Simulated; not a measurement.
# C6K6, PBE: a self-consistent calculation at fixed positions

Program: an electronic-structure code (development build), plane waves with its own PAW datasets. The cell is a slab in vacuum. It was generated, and needn't be a real material.

## Input

Lengths are in Å, energies in eV and positions fractional. Keys for the starting density, mixing and convergence are left out.

```yaml
crystal:
  lattice:
    - [8.712773, 0.0, 0.0]
    - [1.038369, 4.080403, 0.0]
    - [0.0, 0.0, 21.412029]
  atoms:
    - { symbol: C, position: [0.850463, 0.997402, 0.112449] }
    - { symbol: C, position: [0.029942, 0.406736, 0.293594] }
    - { symbol: C, position: [0.200582, 0.814693, 0.476499] }
    - { symbol: C, position: [0.263464, 0.332851, 0.01782] }
    - { symbol: C, position: [0.439426, 0.708337, 0.205155] }
    - { symbol: C, position: [0.608874, 0.113763, 0.385599] }
    - { symbol: K, position: [0.132054, 0.357871, 0.156736] }
    - { symbol: K, position: [0.311961, 0.769597, 0.339341] }
    - { symbol: K, position: [0.460999, 0.184667, 0.515826] }
    - { symbol: K, position: [0.5646, 0.652083, 0.069145] }
    - { symbol: K, position: [0.726957, 0.061206, 0.248819] }
    - { symbol: K, position: [0.893274, 0.457815, 0.427907] }
kpoints:
  mp_grid: { grid: [2, 5, 1], shift: [0.5, 0.0, 0.0] }
magnetization:
  spin_polarized: false
scf:
  occupations: { method: fermi_dirac }
  lower_state_search: "off"
hamiltonian:
  pseudopotentials: { kind: paw }
  xc: pbe
basis:
  ecutwfc: 420
```

## Result

- Free energy: -10696.2013 eV per cell, -891.3501 eV per atom (its zero depends on the PAW datasets)
- Energy extrapolated to zero smearing: -10695.6182 eV per cell
- Valence electrons: 78
- k-points at the start of the run: 5
- Spin: not polarised

Electrons near each atom are the smooth valence density's integral over a sphere (radii in Å: C 1.06, K 1.40). The spheres may overlap, only waves up to 11 Å⁻¹ are summed, and the values aren't ionic charges.

| Atom | Electrons |
|---|---|
| C 1 | 3.01 |
| C 2 | 3.03 |
| C 3 | 3.04 |
| C 4 | 2.96 |
| C 5 | 3.02 |
| C 6 | 3.04 |
| K 7 | 7.81 |
| K 8 | 7.81 |
| K 9 | 7.81 |
| K 10 | 7.80 |
| K 11 | 7.81 |
| K 12 | 7.80 |

Long-wave Fourier components of the smooth valence density, as its integral over the cell times exp(-iG·r), in electrons:

| h k l | d, Å | Re | Im |
|---|---|---|---|
| 0 0 1 | 21.412 | -8.34 | -44.4 |
| 0 0 2 | 10.706 | 5.57 | -1.29 |
| 1 0 0 | 8.444 | -7.18 | -3.48 |
| 1 0 1 | 7.855 | 1.58 | 0.34 |
| 1 0 -1 | 7.855 | -0.56 | 2.24 |
| 0 0 3 | 7.137 | -7.02 | -11.6 |
| 1 0 2 | 6.630 | -7.17 | -0.60 |
| 1 0 -2 | 6.630 | -7.03 | -7.00 |
| 1 0 3 | 5.451 | -0.61 | -2.34 |
| 1 0 -3 | 5.451 | -4.35 | 2.35 |
| 0 0 4 | 5.353 | 3.77 | -2.62 |
| 1 0 4 | 4.521 | -9.73 | 12.9 |
| 1 0 -4 | 4.521 | -4.86 | -12.3 |
| 0 0 5 | 4.282 | -5.57 | -3.60 |

This state isn't known to be the ground state.
